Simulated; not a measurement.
# Ti2Te2SSe, LDA with spin-orbit coupling: a self-consistent calculation at fixed positions

Program: an electronic-structure code (development build), plane waves with its own PAW datasets. The cell is a crystal's, with a point defect. It was generated, and needn't be a real material.

## Input

Lengths are in Å, energies in eV and positions fractional. Keys for the starting density, mixing and convergence are left out.

```yaml
crystal:
  lattice:
    - [0.036329, -0.0118, 5.293484]
    - [3.803373, -0.039521, 0.026434]
    - [1.81524, 6.689959, -2.648359]
  atoms:
    - { symbol: Ti, position: [0.638028, 0.852712, 0.263549] }
    - { symbol: Ti, position: [0.351602, 0.132601, 0.753664] }
    - { symbol: Te, position: [0.243663, 0.504545, 0.001469] }
    - { symbol: Te, position: [0.755482, 0.49715, 0.996487] }
    - { symbol: S, position: [0.210736, 0.777092, 0.413834] }
    - { symbol: Se, position: [0.780429, 0.239233, 0.591567] }
kpoints:
  mp_grid: { grid: [4, 5, 3], shift: [0.0, 0.5, 0.5] }
magnetization:
  noncollinear: true
  spin_orbit: true
scf:
  occupations: { method: fermi_dirac }
hamiltonian:
  pseudopotentials: { kind: paw_fr }
  xc: lda
basis:
  ecutwfc: 420
```

## Result

- Free energy: -24815.9068 eV per cell, -4135.9845 eV per atom (its zero depends on the PAW datasets)
- Energy extrapolated to zero smearing: -24815.8280 eV per cell
- Valence electrons: 78
- k-points at the start of the run: 31
- Spin: spinor wavefunctions, with every site's spin moment under 0.01 μB

Electrons near each atom are the smooth valence density's integral over a sphere (radii in Å: Ti 1.40, Te 1.40, S 1.32, Se 1.40). The spheres may overlap, only waves up to 11 Å⁻¹ are summed, and the values aren't ionic charges.

| Atom | Electrons |
|---|---|
| Ti 1 | 10.60 |
| Ti 2 | 10.66 |
| Te 3 | 14.38 |
| Te 4 | 14.35 |
| S 5 | 5.09 |
| Se 6 | 14.90 |

Long-wave Fourier components of the smooth valence density, as its integral over the cell times exp(-iG·r), in electrons:

| h k l | d, Å | Re | Im |
|---|---|---|---|
| 0 0 1 | 6.703 | 10.7 | 5.56 |
| 1 0 -1 | 4.930 | -6.93 | -9.67 |
| 1 0 0 | 4.916 | -7.34 | 8.69 |
| 0 1 0 | 3.678 | -9.86 | -8.15 |
| 0 1 1 | 3.639 | -2.14 | 7.31 |
| 1 0 -2 | 3.422 | -0.24 | 6.11 |
| 1 0 1 | 3.407 | 2.62 | -6.52 |
| 0 0 2 | 3.351 | 11.2 | -5.89 |
| 1 1 0 | 3.108 | -1.30 | -2.34 |
| 1 -1 -1 | 3.068 | -2.76 | 2.51 |
| 0 1 -1 | 2.926 | -37.4 | 5.75 |
| 0 1 2 | 2.867 | -38.5 | -3.02 |
| 1 1 -1 | 2.841 | -11.9 | -3.49 |
| 1 -1 0 | 2.805 | -10.3 | 1.69 |

This state isn't known to be the ground state.
